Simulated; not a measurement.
# Se4Mo2Sn, a composed functional: a self-consistent calculation at fixed positions

Program: an electronic-structure code (development build), plane waves with its own PAW datasets. The cell is a crystal's, with a point defect. It was generated, and needn't be a real material.

## Input

Lengths are in Å, energies in eV and positions fractional. Keys for the starting density, mixing and convergence are left out.

```yaml
crystal:
  lattice:
    - [0.02146, 3.477857, 0.005598]
    - [6.571775, 0.039451, 0.067954]
    - [-3.014482, 1.711086, -6.366043]
  atoms:
    - { symbol: Se, position: [0.375786, 0.986144, 0.287752] }
    - { symbol: Mo, position: [0.650944, 0.01192, 0.734317] }
    - { symbol: Sn, position: [0.981618, 0.98657, 0.972131] }
    - { symbol: Se, position: [0.931073, 0.466434, 0.228198] }
    - { symbol: Se, position: [0.117146, 0.547404, 0.783376] }
    - { symbol: Se, position: [0.256958, 0.679827, 0.486744] }
    - { symbol: Mo, position: [0.722891, 0.311422, 0.526346] }
kpoints:
  mp_grid: { grid: [5, 3, 3], shift: [0.0, 0.5, 0.0] }
magnetization:
  spin_polarized: false
scf:
  occupations: { method: fermi_dirac }
  lower_state_search: "off"
hamiltonian:
  pseudopotentials: { kind: paw }
  xc: { exchange: { rpw86: 0.78, b88: 0.22 }, correlation: pbe }
total_charge: -1
basis:
  ecutwfc: 420
```

## Result

- Free energy: -38021.2308 eV per cell, -5431.6044 eV per atom (its zero depends on the PAW datasets)
- Energy extrapolated to zero smearing: -38021.1273 eV per cell
- Valence electrons: 107
- k-points at the start of the run: 23
- Spin: not polarised

Electrons near each atom are the smooth valence density's integral over a sphere (radii in Å: Se 1.40, Mo 1.40, Sn 1.40). The spheres may overlap, only waves up to 11 Å⁻¹ are summed, and the values aren't ionic charges.

| Atom | Electrons |
|---|---|
| Se 1 | 15.14 |
| Mo 2 | 12.86 |
| Sn 3 | 12.75 |
| Se 4 | 15.21 |
| Se 5 | 15.33 |
| Se 6 | 15.29 |
| Mo 7 | 12.72 |

Long-wave Fourier components of the smooth valence density, as its integral over the cell times exp(-iG·r), in electrons:

| h k l | d, Å | Re | Im |
|---|---|---|---|
| 0 0 1 | 6.337 | -13.9 | 0.70 |
| 0 1 0 | 5.907 | -0.25 | 4.45 |
| 0 1 -1 | 5.760 | 14.9 | -1.08 |
| 0 1 1 | 3.604 | 7.80 | -2.16 |
| 0 1 -2 | 3.505 | 10.2 | -3.27 |
| 1 0 0 | 3.356 | 12.7 | -6.12 |
| 1 0 1 | 3.351 | 11.3 | 6.81 |
| 0 2 -1 | 3.284 | 9.59 | 5.97 |
| 0 0 2 | 3.169 | -12.5 | 7.17 |
| 1 1 0 | 3.089 | 0.21 | 5.47 |
| 1 -1 1 | 3.058 | 4.49 | 6.24 |
| 0 2 0 | 2.953 | 32.7 | -2.46 |
| 0 2 -2 | 2.880 | -43.2 | -9.06 |
| 1 1 1 | 2.790 | -37.7 | 8.82 |

This state isn't known to be the ground state.
